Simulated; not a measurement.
# Se8Re4, r2SCAN: a self-consistent calculation at fixed positions

Program: an electronic-structure code (development build), plane waves with its own PAW datasets. The cell is disordered. It was generated, and needn't be a real material.

## Input

Lengths are in Å, energies in eV and positions fractional. Keys for the starting density, mixing and convergence are left out.

```yaml
crystal:
  lattice:
    - [7.076292, -0.041326, 0.085074]
    - [-0.00213, 5.388666, -0.627885]
    - [-0.729415, 0.58017, 6.763535]
  atoms:
    - { symbol: Se, position: [0.622706, 0.085183, 0.162066] }
    - { symbol: Se, position: [0.749819, 0.529575, 0.526606] }
    - { symbol: Re, position: [0.244297, 0.066015, 0.744075] }
    - { symbol: Re, position: [0.099311, 0.324858, 0.087674] }
    - { symbol: Se, position: [0.417343, 0.398893, 0.355943] }
    - { symbol: Se, position: [0.962989, 0.150835, 0.431319] }
    - { symbol: Se, position: [0.72687, 0.373024, 0.886802] }
    - { symbol: Se, position: [0.099429, 0.668938, 0.486752] }
    - { symbol: Se, position: [0.421818, 0.595571, 0.716637] }
    - { symbol: Se, position: [0.309104, 0.841533, 0.22015] }
    - { symbol: Re, position: [0.617933, 0.018861, 0.575717] }
    - { symbol: Re, position: [0.925192, 0.815994, 0.023346] }
kpoints:
  mp_grid: { grid: [3, 4, 3], shift: [0.5, 0.5, 0.5] }
magnetization:
  spin_polarized: false
scf:
  occupations: { method: fermi_dirac }
  lower_state_search: "off"
hamiltonian:
  pseudopotentials: { kind: paw }
  xc: r2scan
basis:
  ecutwfc: 500
```

## Result

- Free energy: -87330.4164 eV per cell, -7277.5347 eV per atom (its zero depends on the PAW datasets)
- Energy extrapolated to zero smearing: -87330.2080 eV per cell
- Valence electrons: 188
- k-points at the start of the run: 18
- Spin: not polarised

Electrons near each atom are the smooth valence density's integral over a sphere (radii in Å: Se 1.40, Re 1.40). The spheres may overlap, only waves up to 11 Å⁻¹ are summed, and the values aren't ionic charges.

| Atom | Electrons |
|---|---|
| Se 1 | 14.97 |
| Se 2 | 15.04 |
| Re 3 | 13.07 |
| Re 4 | 13.15 |
| Se 5 | 15.04 |
| Se 6 | 14.95 |
| Se 7 | 14.96 |
| Se 8 | 14.94 |
| Se 9 | 14.93 |
| Se 10 | 14.89 |
| Re 11 | 13.18 |
| Re 12 | 13.07 |

Long-wave Fourier components of the smooth valence density, as its integral over the cell times exp(-iG·r), in electrons:

| h k l | d, Å | Re | Im |
|---|---|---|---|
| 1 0 0 | 7.044 | -4.21 | 0.27 |
| 0 0 1 | 6.793 | -20.7 | -8.98 |
| 0 1 0 | 5.422 | -2.45 | -8.43 |
| 1 0 -1 | 5.142 | 14.3 | 9.90 |
| 1 0 1 | 4.671 | -3.17 | -4.09 |
| 1 -1 0 | 4.319 | -12.7 | -5.69 |
| 0 1 -1 | 4.303 | 15.6 | 5.97 |
| 1 1 0 | 4.275 | 20.1 | 0.45 |
| 0 1 1 | 4.175 | 6.40 | -18.7 |
| 1 1 -1 | 3.761 | -27.6 | -4.97 |
| 1 -1 -1 | 3.702 | -13.5 | -14.5 |
| 1 -1 1 | 3.590 | 8.64 | 7.30 |
| 2 0 0 | 3.522 | -4.52 | -4.60 |
| 1 1 1 | 3.491 | 11.0 | 2.63 |

This state isn't known to be the ground state.
